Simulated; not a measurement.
# Ta5As4, r2SCAN: a self-consistent calculation at fixed positions

Program: an electronic-structure code (development build), plane waves with its own PAW datasets. The cell is strained, with displaced atoms. It was generated, and needn't be a real material.

## Input

Lengths are in Å, energies in eV and positions fractional. Keys for the starting density, mixing and convergence are left out.

```yaml
crystal:
  lattice:
    - [-0.004042, -0.001145, 3.479495]
    - [4.981997, -5.001887, 1.735609]
    - [4.967043, 4.98289, -1.747156]
  atoms:
    - { symbol: Ta, position: [0.008738, 0.999204, 0.006899] }
    - { symbol: As, position: [0.279183, 0.765409, 0.330933] }
    - { symbol: As, position: [0.047741, 0.663818, 0.770466] }
    - { symbol: As, position: [0.715018, 0.233405, 0.662264] }
    - { symbol: As, position: [0.942069, 0.33619, 0.234374] }
    - { symbol: Ta, position: [0.367333, 0.934086, 0.67027] }
    - { symbol: Ta, position: [0.305656, 0.314433, 0.936366] }
    - { symbol: Ta, position: [0.634356, 0.063172, 0.334912] }
    - { symbol: Ta, position: [0.705747, 0.669125, 0.060836] }
kpoints:
  mp_grid: { grid: [6, 3, 3], shift: [0.5, 0.0, 0.5] }
magnetization:
  spin_polarized: false
scf:
  occupations: { method: gaussian, width: 0.0109 }
  lower_state_search: "off"
hamiltonian:
  pseudopotentials: { kind: paw }
  xc: r2scan
basis:
  ecutwfc: 500
```

## Result

- Free energy: -69185.0696 eV per cell, -7687.2300 eV per atom (its zero depends on the PAW datasets)
- Energy extrapolated to zero smearing: -69185.0695 eV per cell
- Valence electrons: 125
- k-points at the start of the run: 27
- Spin: not polarised

Electrons near each atom are the smooth valence density's integral over a sphere (radii in Å: Ta 1.40, As 1.40). The spheres may overlap, only waves up to 11 Å⁻¹ are summed, and the values aren't ionic charges.

| Atom | Electrons |
|---|---|
| Ta 1 | 11.29 |
| As 2 | 14.35 |
| As 3 | 14.33 |
| As 4 | 14.34 |
| As 5 | 14.32 |
| Ta 6 | 11.19 |
| Ta 7 | 11.22 |
| Ta 8 | 11.23 |
| Ta 9 | 11.22 |

Long-wave Fourier components of the smooth valence density, as its integral over the cell times exp(-iG·r), in electrons:

| h k l | d, Å | Re | Im |
|---|---|---|---|
| 0 1 0 | 7.061 | 10.7 | -0.27 |
| 0 0 1 | 7.034 | 10.2 | -0.47 |
| 0 1 -1 | 4.992 | -10.0 | 0.49 |
| 0 1 1 | 4.974 | -9.66 | 0.52 |
| 0 2 0 | 3.530 | -22.9 | -0.91 |
| 0 0 2 | 3.517 | -21.4 | -0.02 |
| 1 0 -1 | 3.287 | 8.79 | -0.01 |
| 1 1 -1 | 3.286 | 7.14 | 0.67 |
| 1 0 0 | 3.285 | 8.90 | 0.38 |
| 1 1 0 | 3.282 | 8.01 | -0.22 |
| 0 2 -1 | 3.160 | -5.34 | -0.21 |
| 0 1 -2 | 3.152 | 14.2 | -0.50 |
| 0 2 1 | 3.151 | 12.6 | -1.46 |
| 0 1 2 | 3.144 | -3.02 | -1.30 |

This state isn't known to be the ground state.
